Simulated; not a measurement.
# NiSAu4Pr4, r2SCAN: a self-consistent calculation at fixed positions

Program: an electronic-structure code (development build), plane waves with its own PAW datasets. The cell is a stack of two films. It was generated, and needn't be a real material.

## Input

Lengths are in Å, energies in eV and positions fractional. Keys for the starting density, mixing and convergence are left out.

```yaml
crystal:
  lattice:
    - [3.49351, -0.020956, 0.042864]
    - [0.020956, -3.517572, -0.019252]
    - [0.219072, 0.098396, 18.093965]
  atoms:
    - { symbol: Ni, position: [0.583059, 0.124078, 0.067607] }
    - { symbol: S, position: [0.135267, 0.640717, 0.077766] }
    - { symbol: Au, position: [0.305131, 0.018939, 0.191593] }
    - { symbol: Au, position: [0.297254, 0.052156, 0.402194] }
    - { symbol: Au, position: [0.264673, 0.024642, 0.607749] }
    - { symbol: Au, position: [0.306339, 0.070924, 0.816573] }
    - { symbol: Pr, position: [0.820134, 0.521074, 0.307581] }
    - { symbol: Pr, position: [0.801562, 0.572749, 0.505757] }
    - { symbol: Pr, position: [0.847051, 0.574151, 0.725769] }
    - { symbol: Pr, position: [0.83094, 0.585296, 0.928279] }
kpoints:
  mp_grid: { grid: [5, 5, 1], shift: [0.5, 0.5, 0.0] }
magnetization:
  spin_polarized: false
scf:
  occupations: { method: fermi_dirac }
  lower_state_search: standard
hamiltonian:
  pseudopotentials: { kind: paw }
  xc: r2scan
basis:
  ecutwfc: 500
```

## Result

- Free energy: -87200.0193 eV per cell, -8720.0019 eV per atom (its zero depends on the PAW datasets)
- Energy extrapolated to zero smearing: -87199.3429 eV per cell
- Valence electrons: 152
- k-points at the start of the run: 13
- Spin: not polarised

Electrons near each atom are the smooth valence density's integral over a sphere (radii in Å: Ni 1.38, S 1.32, Au 1.40, Pr 1.40). The spheres may overlap, only waves up to 11 Å⁻¹ are summed, and the values aren't ionic charges.

| Atom | Electrons |
|---|---|
| Ni 1 | 17.58 |
| S 2 | 5.40 |
| Au 3 | 17.89 |
| Au 4 | 18.05 |
| Au 5 | 17.95 |
| Au 6 | 18.03 |
| Pr 7 | 10.47 |
| Pr 8 | 10.49 |
| Pr 9 | 10.50 |
| Pr 10 | 10.44 |

Long-wave Fourier components of the smooth valence density, as its integral over the cell times exp(-iG·r), in electrons:

| h k l | d, Å | Re | Im |
|---|---|---|---|
| 0 0 1 | 18.089 | -1.78 | -2.91 |
| 0 0 2 | 9.044 | -1.94 | -4.42 |
| 0 0 3 | 6.030 | -7.91 | -12.9 |
| 0 0 4 | 4.522 | -14.5 | -12.8 |
| 0 0 5 | 3.618 | 18.3 | -8.72 |
| 0 1 0 | 3.517 | 34.5 | -11.0 |
| 1 0 0 | 3.493 | -12.5 | -22.1 |
| 0 1 -1 | 3.460 | 5.11 | 0.51 |
| 0 1 1 | 3.445 | -3.38 | -11.6 |
| 1 0 1 | 3.445 | -9.73 | 19.7 |
| 1 0 -1 | 3.414 | -9.76 | 3.21 |
| 0 1 -2 | 3.291 | -1.10 | 12.3 |
| 1 0 2 | 3.285 | -6.57 | 21.5 |
| 0 1 2 | 3.266 | -6.23 | -13.9 |

This state isn't known to be the ground state.
